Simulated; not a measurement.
# KAsH6, PBE: a self-consistent calculation at fixed positions

Program: an electronic-structure code (development build), plane waves with its own PAW datasets. The cell is a known structure type with other elements put in, at an estimated volume. It was generated, and needn't be a real material.

## Input

Lengths are in Å, energies in eV and positions fractional. Keys for the starting density, mixing and convergence are left out.

```yaml
crystal:
  lattice:
    - [3.369298, 1.94526, 2.22358]
    - [-3.369298, 1.94526, 2.22358]
    - [0.0, -3.89053, 2.22358]
  atoms:
    - { symbol: K, position: [0.5, 0.50001, 0.5] }
    - { symbol: As, position: [0.0, 0.0, 0.0] }
    - { symbol: H, position: [0.2673, 0.2254, 0.9216] }
    - { symbol: H, position: [0.9216, 0.2673, 0.2254] }
    - { symbol: H, position: [0.2254, 0.9216, 0.2673] }
    - { symbol: H, position: [0.7327, 0.7746, 0.0784] }
    - { symbol: H, position: [0.0784, 0.7327, 0.7746] }
    - { symbol: H, position: [0.7746, 0.0784, 0.7327] }
kpoints:
  mp_grid: { grid: [4, 4, 4], shift: [0.0, 0.0, 0.0] }
magnetization:
  spin_polarized: false
scf:
  occupations: { method: fermi_dirac }
  lower_state_search: "off"
hamiltonian:
  pseudopotentials: { kind: paw }
  xc: pbe
basis:
  ecutwfc: 420
```

## Result

- Free energy: -6487.0580 eV per cell, -810.8822 eV per atom (its zero depends on the PAW datasets)
- Energy extrapolated to zero smearing: -6487.0564 eV per cell
- Valence electrons: 30
- k-points at the start of the run: 14
- Spin: not polarised

Electrons near each atom are the smooth valence density's integral over a sphere (radii in Å: K 1.40, As 1.40, H 0.66). The spheres may overlap, only waves up to 11 Å⁻¹ are summed, and the values aren't ionic charges.

| Atom | Electrons |
|---|---|
| K 1 | 7.85 |
| As 2 | 15.04 |
| H 3 | 0.73 |
| H 4 | 0.73 |
| H 5 | 0.73 |
| H 6 | 0.73 |
| H 7 | 0.73 |
| H 8 | 0.73 |

Long-wave Fourier components of the smooth valence density, as its integral over the cell times exp(-iG·r), in electrons:

| h k l | d, Å | Re | Im |
|---|---|---|---|
| 0 1 0 | 4.392 | 7.16 | 0.00 |
| 1 0 0 | 4.392 | 7.16 | 0.00 |
| 0 0 1 | 4.392 | 7.16 | 0.00 |
| 1 -1 0 | 3.369 | 16.4 | 0.00 |
| 1 0 -1 | 3.369 | 16.4 | 0.00 |
| 0 1 -1 | 3.369 | 16.4 | 0.00 |
| 0 1 1 | 2.896 | 14.6 | 0.00 |
| 1 1 0 | 2.896 | 14.6 | 0.00 |
| 1 0 1 | 2.896 | 14.6 | 0.00 |
| 1 -1 -1 | 2.673 | 5.79 | 0.00 |
| 1 1 -1 | 2.673 | 5.79 | 0.00 |
| 1 -1 1 | 2.673 | 5.79 | 0.00 |
| 1 1 1 | 2.224 | 1.50 | 0.00 |
| 0 2 0 | 2.196 | 9.80 | 0.00 |

This state isn't known to be the ground state.
